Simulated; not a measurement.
# In5AgSe8, PBE: a self-consistent calculation at fixed positions

Program: an electronic-structure code (development build), plane waves with its own PAW datasets. The cell is a slab in vacuum. It was generated, and needn't be a real material.

## Input

Lengths are in Å, energies in eV and positions fractional. Keys for the starting density, mixing and convergence are left out.

```yaml
crystal:
  lattice:
    - [13.344046, 0.0, 0.0]
    - [-0.060763, 5.877059, 0.0]
    - [0.0, 0.0, 16.211048]
  atoms:
    - { symbol: In, position: [0.207404, 0.503798, 0.077554] }
    - { symbol: In, position: [0.698941, 0.992186, 0.087414] }
    - { symbol: In, position: [0.603043, 0.515078, 0.237564] }
    - { symbol: In, position: [0.093697, 0.003066, 0.246899] }
    - { symbol: Ag, position: [0.399391, 0.002659, 0.158534] }
    - { symbol: In, position: [0.899534, 0.491264, 0.162124] }
    - { symbol: Se, position: [0.92791, 0.23223, 0.287843] }
    - { symbol: Se, position: [0.757805, 0.77933, 0.206902] }
    - { symbol: Se, position: [0.040764, 0.756859, 0.110161] }
    - { symbol: Se, position: [0.864243, 0.226855, 0.029699] }
    - { symbol: Se, position: [0.429408, 0.706283, 0.291342] }
    - { symbol: Se, position: [0.246187, 0.259617, 0.213722] }
    - { symbol: Se, position: [0.545915, 0.278748, 0.104139] }
    - { symbol: Se, position: [0.368484, 0.727796, 0.031426] }
kpoints:
  mp_grid: { grid: [2, 3, 1], shift: [0.5, 0.0, 0.0] }
magnetization:
  spin_polarized: false
scf:
  occupations: { method: fermi_dirac }
  lower_state_search: "off"
hamiltonian:
  pseudopotentials: { kind: paw }
  xc: pbe
basis:
  ecutwfc: 420
```

## Result

- Free energy: -79333.4588 eV per cell, -5666.6756 eV per atom (its zero depends on the PAW datasets)
- Energy extrapolated to zero smearing: -79333.3657 eV per cell
- Valence electrons: 212
- k-points at the start of the run: 3
- Spin: not polarised

Electrons near each atom are the smooth valence density's integral over a sphere (radii in Å: In 1.40, Ag 1.40, Se 1.40). The spheres may overlap, only waves up to 11 Å⁻¹ are summed, and the values aren't ionic charges.

| Atom | Electrons |
|---|---|
| In 1 | 11.33 |
| In 2 | 11.39 |
| In 3 | 11.34 |
| In 4 | 11.35 |
| Ag 5 | 17.96 |
| In 6 | 11.48 |
| Se 7 | 14.92 |
| Se 8 | 15.07 |
| Se 9 | 14.95 |
| Se 10 | 14.85 |
| Se 11 | 14.75 |
| Se 12 | 14.92 |
| Se 13 | 14.88 |
| Se 14 | 14.82 |

Long-wave Fourier components of the smooth valence density, as its integral over the cell times exp(-iG·r), in electrons:

| h k l | d, Å | Re | Im |
|---|---|---|---|
| 0 0 1 | 16.211 | 95.6 | -151 |
| 1 0 0 | 13.343 | -4.25 | -2.36 |
| 1 0 1 | 10.302 | -5.53 | 1.95 |
| 1 0 -1 | 10.302 | -1.93 | -3.27 |
| 0 0 2 | 8.105 | -42.2 | -89.8 |
| 1 0 2 | 6.928 | -1.70 | 5.82 |
| 1 0 -2 | 6.928 | -0.69 | -4.54 |
| 2 0 0 | 6.672 | 8.51 | 31.7 |
| 2 0 1 | 6.170 | 8.30 | 4.17 |
| 2 0 -1 | 6.170 | -21.2 | 24.0 |
| 0 1 0 | 5.877 | 3.55 | 0.13 |
| 0 1 1 | 5.525 | 2.35 | -3.44 |
| 0 1 -1 | 5.525 | 1.98 | 4.25 |
| 0 0 3 | 5.404 | -18.4 | -3.05 |

This state isn't known to be the ground state.
